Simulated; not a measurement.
# KAlS2O8, a composed functional: a self-consistent calculation at fixed positions

Program: an electronic-structure code (development build), plane waves with its own PAW datasets. The cell is strained, with displaced atoms. It was generated, and needn't be a real material.

## Input

Lengths are in Å, energies in eV and positions fractional. Keys for the starting density, mixing and convergence are left out.

```yaml
crystal:
  lattice:
    - [4.777939, -0.085512, -0.012512]
    - [-2.463025, 3.954709, 0.065326]
    - [-0.021164, 0.115372, 7.997832]
  atoms:
    - { symbol: K, position: [0.0273, 0.023126, 0.992982] }
    - { symbol: Al, position: [0.995417, 0.02226, 0.507154] }
    - { symbol: S, position: [0.333506, 0.671399, 0.216773] }
    - { symbol: S, position: [0.681967, 0.361203, 0.771357] }
    - { symbol: O, position: [0.262078, 0.608823, 0.02625] }
    - { symbol: O, position: [0.684701, 0.333966, 0.994195] }
    - { symbol: O, position: [0.36152, 0.320812, 0.323623] }
    - { symbol: O, position: [0.660155, 0.962563, 0.317592] }
    - { symbol: O, position: [0.024918, 0.678984, 0.309527] }
    - { symbol: O, position: [0.333749, 0.354285, 0.690734] }
    - { symbol: O, position: [0.99079, 0.663215, 0.6739] }
    - { symbol: O, position: [0.676637, 0.022667, 0.681323] }
kpoints:
  mp_grid: { grid: [5, 5, 3], shift: [0.0, 0.0, 0.0] }
magnetization:
  spin_polarized: false
scf:
  occupations: { method: fermi_dirac }
  lower_state_search: "off"
hamiltonian:
  pseudopotentials: { kind: paw }
  xc: { exchange: r2scan, correlation: pbesol }
basis:
  ecutwfc: 500
```

## Result

- Free energy: -8455.8199 eV per cell, -704.6517 eV per atom (its zero depends on the PAW datasets)
- Energy extrapolated to zero smearing: -8455.8197 eV per cell
- Valence electrons: 72
- k-points at the start of the run: 38
- Spin: not polarised

Electrons near each atom are the smooth valence density's integral over a sphere (radii in Å: K 1.40, Al 1.40, S 1.32, O 0.95). The spheres may overlap, only waves up to 11 Å⁻¹ are summed, and the values aren't ionic charges.

| Atom | Electrons |
|---|---|
| K 1 | 7.96 |
| Al 2 | 1.89 |
| S 3 | 7.14 |
| S 4 | 6.76 |
| O 5 | 5.78 |
| O 6 | 5.53 |
| O 7 | 5.56 |
| O 8 | 5.76 |
| O 9 | 5.68 |
| O 10 | 5.63 |
| O 11 | 5.82 |
| O 12 | 5.67 |

Long-wave Fourier components of the smooth valence density, as the integral over the cell of the density times exp(-iG·r), in electrons:

| h k l | d, Å | Re | Im |
|---|---|---|---|
| 0 0 1 | 7.995 | 4.84 | -0.37 |
| 1 -1 0 | 4.144 | -1.72 | -0.41 |
| 1 0 0 | 4.010 | 0.81 | -1.33 |
| 0 0 2 | 3.998 | -9.57 | -1.27 |
| 0 1 0 | 3.909 | -3.27 | -1.10 |
| 1 -1 -1 | 3.708 | -5.70 | -0.55 |
| 1 -1 1 | 3.650 | 3.87 | 0.73 |
| 1 0 1 | 3.601 | -3.82 | -0.46 |
| 1 0 -1 | 3.568 | 9.19 | -2.87 |
| 0 1 1 | 3.553 | 5.44 | -2.69 |
| 0 1 -1 | 3.471 | -8.29 | -1.25 |
| 1 -1 -2 | 2.905 | -0.98 | -2.45 |
| 1 -1 2 | 2.849 | 4.43 | 2.46 |
| 1 0 2 | 2.847 | 3.07 | -2.14 |

This state isn't known to be the ground state.
